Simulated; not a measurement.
# TbO4BrTl2, a composed functional: a self-consistent calculation at fixed positions

Program: an electronic-structure code (development build), plane waves with its own PAW datasets. The cell is a known structure type with other elements put in, at an estimated volume. It was generated, and needn't be a real material.

## Input

Lengths are in Å, energies in eV and positions fractional. Keys for the starting density, mixing and convergence are left out.

```yaml
crystal:
  lattice:
    - [3.856335, 0.0, 0.0]
    - [0.0, 3.856335, 0.0]
    - [0.0, 0.0, 9.101015]
  atoms:
    - { symbol: Tb, position: [0.0, 0.0, 0.0] }
    - { symbol: O, position: [0.5, 0.0, 0.846] }
    - { symbol: O, position: [0.0, 0.5, 0.846] }
    - { symbol: O, position: [0.5, 0.0, 0.154] }
    - { symbol: O, position: [0.0, 0.5, 0.154] }
    - { symbol: Br, position: [0.0, 0.0, 0.5] }
    - { symbol: Tl, position: [0.5, 0.5, 0.7271] }
    - { symbol: Tl, position: [0.5, 0.5, 0.2729] }
kpoints:
  mp_grid: { grid: [5, 5, 2], shift: [0.5, 0.5, 0.0] }
magnetization:
  spin_polarized: false
scf:
  occupations: { method: fermi_dirac }
  lower_state_search: "off"
hamiltonian:
  pseudopotentials: { kind: paw }
  xc: { exchange: { b88: 0.84, slater: 0.16 }, correlation: pbe }
basis:
  ecutwfc: 420
```

## Result

- Free energy: -37786.1074 eV per cell, -4723.2634 eV per atom (its zero depends on the PAW datasets)
- Energy extrapolated to zero smearing: -37785.7770 eV per cell
- Valence electrons: 76
- k-points at the start of the run: 12
- Spin: not polarised

Electrons near each atom are the smooth valence density's integral over a sphere (radii in Å: Tb 1.40, O 0.95, Br 1.40, Tl 1.40). The spheres may overlap, only waves up to 11 Å⁻¹ are summed, and the values aren't ionic charges.

| Atom | Electrons |
|---|---|
| Tb 1 | 16.87 |
| O 2 | 5.61 |
| O 3 | 5.61 |
| O 4 | 5.61 |
| O 5 | 5.61 |
| Br 6 | 5.96 |
| Tl 7 | 11.28 |
| Tl 8 | 11.28 |

Long-wave Fourier components of the smooth valence density, as its integral over the cell times exp(-iG·r), in electrons:

| h k l | d, Å | Re | Im |
|---|---|---|---|
| 0 0 1 | 9.101 | 21.2 | 0.00 |
| 0 0 2 | 4.551 | -6.35 | 0.00 |
| 0 1 0 | 3.856 | 0.74 | 0.00 |
| 1 0 0 | 3.856 | 0.74 | 0.00 |
| 0 1 1 | 3.551 | 11.6 | 0.00 |
| 0 1 -1 | 3.551 | 11.6 | 0.00 |
| 1 0 1 | 3.551 | 11.6 | 0.00 |
| 1 0 -1 | 3.551 | 11.6 | 0.00 |
| 0 0 3 | 3.034 | -2.96 | 0.00 |
| 0 1 2 | 2.942 | 27.1 | 0.00 |
| 0 1 -2 | 2.942 | 27.1 | 0.00 |
| 1 0 2 | 2.942 | 27.1 | 0.00 |
| 1 0 -2 | 2.942 | 27.1 | 0.00 |
| 1 1 0 | 2.727 | 8.60 | 0.00 |

This state isn't known to be the ground state.
